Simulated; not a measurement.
# Cl5, r2SCAN: a self-consistent calculation at fixed positions

Program: an electronic-structure code (development build), plane waves with its own PAW datasets. The system is an isolated atom, molecule or cluster in a periodic box.

## Input

Lengths are in Å, energies in eV and positions fractional. Keys for the starting density, mixing and convergence are left out.

```yaml
crystal:
  lattice:
    - [11.27934, 0.0, 0.0]
    - [0.0, 11.536145, 0.0]
    - [0.0, 0.0, 11.397054]
  atoms:
    - { symbol: Cl, position: [0.469494596, 0.475108528, 0.530349521] }
    - { symbol: Cl, position: [0.379693879, 0.365900396, 0.629634127] }
    - { symbol: Cl, position: [0.474400657, 0.634099604, 0.599741132] }
    - { symbol: Cl, position: [0.374231127, 0.49335124, 0.370365873] }
    - { symbol: Cl, position: [0.625768873, 0.417499481, 0.493951564] }
kpoints:
  mp_grid: { grid: [1, 1, 1], shift: [0.0, 0.0, 0.0] }
magnetization:
  spin_polarized: false
scf:
  occupations: { method: fermi_dirac }
  lower_state_search: "off"
hamiltonian:
  pseudopotentials: { kind: paw }
  xc: r2scan
total_charge: 1
basis:
  ecutwfc: 500
```

## Result

- Free energy: -5406.1190 eV per cell, -1081.2238 eV per atom (its zero depends on the PAW datasets)
- Energy extrapolated to zero smearing: -5406.1168 eV per cell
- Valence electrons: 34
- k-points at the start of the run: 1
- Spin: not polarised

Electrons near each atom are the smooth valence density's integral over a sphere (radii in Å: Cl 1.28). The spheres may overlap, only waves up to 11 Å⁻¹ are summed, and the values aren't ionic charges.

| Atom | Electrons |
|---|---|
| Cl 1 | 6.80 |
| Cl 2 | 6.23 |
| Cl 3 | 6.20 |
| Cl 4 | 6.10 |
| Cl 5 | 6.28 |

Long-wave Fourier components of the smooth valence density, as its integral over the cell times exp(-iG·r), in electrons:

| h k l | d, Å | Re | Im |
|---|---|---|---|
| 0 1 0 | 11.536 | -27.2 | -4.44 |
| 0 0 1 | 11.397 | -26.9 | 4.69 |
| 1 0 0 | 11.279 | -26.5 | -6.77 |
| 0 1 1 | 8.108 | 22.2 | 1.72 |
| 0 1 -1 | 8.108 | 21.2 | 5.40 |
| 1 1 0 | 8.065 | 20.5 | 7.36 |
| 1 -1 0 | 8.065 | 21.8 | 3.19 |
| 1 0 1 | 8.017 | 22.0 | -0.99 |
| 1 0 -1 | 8.017 | 20.4 | 8.15 |
| 1 1 1 | 6.583 | -16.7 | -3.95 |
| 1 1 -1 | 6.583 | -17.9 | -4.99 |
| 1 -1 1 | 6.583 | -16.6 | 2.91 |
| 1 -1 -1 | 6.583 | -16.9 | -4.96 |
| 0 2 0 | 5.768 | 12.5 | 6.89 |

This state isn't known to be the ground state.
